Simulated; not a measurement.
# Mn2Ge2Mg2, r2SCAN: a self-consistent calculation at fixed positions

Program: an electronic-structure code (development build), plane waves with its own PAW datasets. The cell matches entry 1539680 of the Crystallography Open Database, at 0.960 times its volume per atom.

## Input

Lengths are in Å, energies in eV and positions fractional. Keys for the starting density, mixing and convergence are left out.

```yaml
crystal:
  lattice:
    - [3.91683982, 0.0, 0.0]
    - [0.0, 3.91683982, 0.0]
    - [0.0, 0.0, 6.46426562]
  atoms:
    - { symbol: Mn, position: [0.75, 0.25, 0.5] }
    - { symbol: Mn, position: [0.25, 0.75, 0.5] }
    - { symbol: Ge, position: [0.25, 0.25, 0.7483] }
    - { symbol: Ge, position: [0.75, 0.75, 0.2517] }
    - { symbol: Mg, position: [0.25, 0.25, 0.1623] }
    - { symbol: Mg, position: [0.75, 0.75, 0.8377] }
kpoints:
  mp_grid: { grid: [5, 5, 3], shift: [0.0, 0.0, 0.0] }
magnetization:
  spin_polarized: false
scf:
  occupations: { method: fermi_dirac }
  lower_state_search: "off"
hamiltonian:
  pseudopotentials: { kind: paw }
  xc: r2scan
basis:
  ecutwfc: 500
```

## Result

- Free energy: -20265.9552 eV per cell, -3377.6592 eV per atom (its zero depends on the PAW datasets)
- Energy extrapolated to zero smearing: -20265.8492 eV per cell
- Valence electrons: 78
- k-points at the start of the run: 12
- Spin: not polarised

Electrons near each atom are the smooth valence density's integral over a sphere (radii in Å: Mn 1.40, Ge 1.40, Mg 1.40). The spheres may overlap, only waves up to 11 Å⁻¹ are summed, and the values aren't ionic charges.

| Atom | Electrons |
|---|---|
| Mn 1 | 14.61 |
| Mn 2 | 14.61 |
| Ge 3 | 13.29 |
| Ge 4 | 13.29 |
| Mg 5 | 9.00 |
| Mg 6 | 9.00 |

Long-wave Fourier components of the smooth valence density, as its integral over the cell times exp(-iG·r), in electrons:

| h k l | d, Å | Re | Im |
|---|---|---|---|
| 0 0 1 | 6.464 | -18.4 | 0.00 |
| 0 1 1 | 3.350 | 7.99 | 0.00 |
| 0 1 -1 | 3.350 | -7.99 | 0.00 |
| 1 0 1 | 3.350 | 7.99 | 0.00 |
| 1 0 -1 | 3.350 | -7.99 | 0.00 |
| 0 0 2 | 3.232 | -5.13 | 0.00 |
| 1 1 0 | 2.770 | -12.5 | 0.00 |
| 1 -1 0 | 2.770 | 12.5 | 0.00 |
| 1 1 1 | 2.546 | -25.3 | 0.00 |
| 1 1 -1 | 2.546 | -25.3 | 0.00 |
| 1 -1 1 | 2.546 | 25.3 | 0.00 |
| 1 -1 -1 | 2.546 | 25.3 | 0.00 |
| 0 1 2 | 2.493 | -11.8 | 0.00 |
| 0 1 -2 | 2.493 | 11.8 | 0.00 |

This state isn't known to be the ground state.
